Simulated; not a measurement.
# La8I8O8, a composed functional: a self-consistent calculation at fixed positions

Program: an electronic-structure code (development build), plane waves with its own PAW datasets. The cell is disordered. It was generated, and needn't be a real material.

## Input

Lengths are in Å, energies in eV and positions fractional. Keys for the starting density, mixing and convergence are left out.

```yaml
crystal:
  lattice:
    - [8.815808, -0.095588, 0.257308]
    - [0.550222, 9.223504, -0.253481]
    - [0.13782, -0.546992, 8.289004]
  atoms:
    - { symbol: La, position: [0.833872, 0.12442, 0.5138] }
    - { symbol: La, position: [0.621901, 0.536712, 0.017261] }
    - { symbol: La, position: [0.852791, 0.646173, 0.46543] }
    - { symbol: La, position: [0.019236, 0.881412, 0.160138] }
    - { symbol: La, position: [0.482884, 0.46229, 0.440882] }
    - { symbol: La, position: [0.151211, 0.335957, 0.688262] }
    - { symbol: La, position: [0.332235, 0.058274, 0.93204] }
    - { symbol: La, position: [0.121338, 0.457414, 0.131243] }
    - { symbol: I, position: [0.558316, 0.129929, 0.252041] }
    - { symbol: I, position: [0.95097, 0.63808, 0.849463] }
    - { symbol: I, position: [0.22923, 0.165467, 0.319156] }
    - { symbol: I, position: [0.406518, 0.857574, 0.233774] }
    - { symbol: I, position: [0.345782, 0.653258, 0.785895] }
    - { symbol: I, position: [0.124374, 0.882856, 0.54614] }
    - { symbol: I, position: [0.668001, 0.894667, 0.011616] }
    - { symbol: I, position: [0.468667, 0.898858, 0.574471] }
    - { symbol: O, position: [0.510443, 0.181479, 0.568262] }
    - { symbol: O, position: [0.165806, 0.548507, 0.464614] }
    - { symbol: O, position: [0.640609, 0.018875, 0.762068] }
    - { symbol: O, position: [0.423282, 0.318036, 0.117945] }
    - { symbol: O, position: [0.557031, 0.259986, 0.850719] }
    - { symbol: O, position: [0.743571, 0.413709, 0.660774] }
    - { symbol: O, position: [0.130594, 0.832413, 0.828356] }
    - { symbol: O, position: [0.220643, 0.700587, 0.33117] }
kpoints:
  mp_grid: { grid: [2, 2, 2], shift: [0.5, 0.0, 0.5] }
magnetization:
  spin_polarized: false
scf:
  occupations: { method: fermi_dirac, width: 0.079 }
  lower_state_search: "off"
hamiltonian:
  pseudopotentials: { kind: paw }
  xc: { exchange: { rpw86: 0.84, rpbe: 0.16 }, correlation: pbesol }
basis:
  ecutwfc: 420
```

## Result

- Free energy: -115615.0721 eV per cell, -4817.2947 eV per atom (its zero depends on the PAW datasets)
- Energy extrapolated to zero smearing: -115614.8232 eV per cell
- Valence electrons: 272
- k-points at the start of the run: 4
- Spin: not polarised

Electrons near each atom are the smooth valence density's integral over a sphere (radii in Å: La 1.40, I 1.40, O 0.95). The spheres may overlap, only waves up to 11 Å⁻¹ are summed, and the values aren't ionic charges.

| Atom | Electrons |
|---|---|
| La 1 | 8.08 |
| La 2 | 8.05 |
| La 3 | 8.09 |
| La 4 | 8.17 |
| La 5 | 8.07 |
| La 6 | 8.13 |
| La 7 | 8.11 |
| La 8 | 8.11 |
| I 9 | 15.19 |
| I 10 | 15.14 |
| I 11 | 15.20 |
| I 12 | 15.22 |
| I 13 | 15.12 |
| I 14 | 15.11 |
| I 15 | 15.17 |
| I 16 | 15.09 |
| O 17 | 5.38 |
| O 18 | 5.44 |
| O 19 | 5.39 |
| O 20 | 5.47 |
| O 21 | 5.28 |
| O 22 | 5.38 |
| O 23 | 5.52 |
| O 24 | 5.46 |

Long-wave Fourier components of the smooth valence density, as the integral over the cell of the density times exp(-iG·r), in electrons:

| h k l | d, Å | Re | Im |
|---|---|---|---|
| 0 1 0 | 9.191 | 26.7 | 27.4 |
| 1 0 0 | 8.799 | -33.1 | -34.7 |
| 0 0 1 | 8.262 | -13.3 | -1.94 |
| 1 1 0 | 6.529 | -19.2 | 18.8 |
| 0 1 -1 | 6.455 | 10.6 | 29.8 |
| 1 -1 0 | 6.196 | -34.7 | -22.7 |
| 1 0 1 | 6.183 | -20.1 | 30.4 |
| 1 0 -1 | 5.875 | 5.05 | 3.42 |
| 0 1 1 | 5.875 | -26.0 | -10.7 |
| 1 -1 1 | 5.212 | 8.08 | -6.78 |
| 1 1 -1 | 5.197 | -19.0 | -1.80 |
| 1 1 1 | 5.051 | -22.2 | 24.0 |
| 1 -1 -1 | 4.735 | 12.9 | 15.2 |
| 0 2 0 | 4.596 | 2.64 | 2.58 |

This state isn't known to be the ground state.
